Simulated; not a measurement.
# Ag2S6Ta2, a composed functional: a self-consistent calculation at fixed positions

Program: an electronic-structure code (development build), plane waves with its own PAW datasets. The cell matches entry 1509527 of the Crystallography Open Database, at 0.995 times its volume per atom.

## Input

Lengths are in Å, energies in eV and positions fractional. Keys for the starting density, mixing and convergence are left out.

```yaml
crystal:
  lattice:
    - [3.370027, 0.0, 0.0]
    - [1.685013, -7.019, 0.0]
    - [0.0, 0.0, -7.736036]
  atoms:
    - { symbol: Ag, position: [0.998, 0.004, 0.75] }
    - { symbol: Ag, position: [0.002, 0.996, 0.25] }
    - { symbol: S, position: [0.893, 0.214, 0.015] }
    - { symbol: S, position: [0.107, 0.786, 0.515] }
    - { symbol: S, position: [0.675, 0.65, 0.836] }
    - { symbol: S, position: [0.325, 0.35, 0.336] }
    - { symbol: Ta, position: [0.2621, 0.4758, 0.012] }
    - { symbol: Ta, position: [0.7379, 0.5242, 0.512] }
    - { symbol: S, position: [0.668, 0.664, 0.186] }
    - { symbol: S, position: [0.332, 0.336, 0.686] }
kpoints:
  mp_grid: { grid: [6, 3, 3], shift: [0.5, 0.0, 0.0] }
magnetization:
  spin_polarized: false
scf:
  occupations: { method: fermi_dirac }
  lower_state_search: "off"
hamiltonian:
  pseudopotentials: { kind: paw }
  xc: { exchange: rpbe, correlation: pbe }
basis:
  ecutwfc: 420
```

## Result

- Free energy: -40526.0111 eV per cell, -4052.6011 eV per atom (its zero depends on the PAW datasets)
- Energy extrapolated to zero smearing: -40525.9997 eV per cell
- Valence electrons: 100
- k-points at the start of the run: 18
- Spin: not polarised

Electrons near each atom are the smooth valence density's integral over a sphere (radii in Å: Ag 1.40, S 1.32, Ta 1.40). The spheres may overlap, only waves up to 11 Å⁻¹ are summed, and the values aren't ionic charges.

| Atom | Electrons |
|---|---|
| Ag 1 | 18.03 |
| Ag 2 | 18.03 |
| S 3 | 5.55 |
| S 4 | 5.55 |
| S 5 | 5.47 |
| S 6 | 5.47 |
| Ta 7 | 11.25 |
| Ta 8 | 11.25 |
| S 9 | 5.44 |
| S 10 | 5.44 |

Long-wave Fourier components of the smooth valence density, as its integral over the cell times exp(-iG·r), in electrons:

| h k l | d, Å | Re | Im |
|---|---|---|---|
| 0 1 0 | 7.019 | 3.71 | 0.00 |
| 0 1 1 | 5.198 | 0.62 | -5.03 |
| 0 1 -1 | 5.198 | -0.62 | -5.03 |
| 0 0 2 | 3.868 | -14.3 | -2.67 |
| 0 2 0 | 3.510 | 31.4 | 0.00 |
| 0 1 2 | 3.388 | -36.4 | 0.97 |
| 0 1 -2 | 3.388 | -36.4 | -0.97 |
| 1 0 0 | 3.277 | 24.7 | 0.00 |
| 1 1 0 | 3.277 | 24.7 | 0.00 |
| 0 2 1 | 3.196 | 1.40 | -3.16 |
| 0 2 -1 | 3.196 | -1.40 | -3.16 |
| 1 1 1 | 3.017 | 0.80 | 5.45 |
| 1 1 -1 | 3.017 | -0.80 | 5.45 |
| 1 0 1 | 3.017 | -0.80 | -5.46 |

This state isn't known to be the ground state.
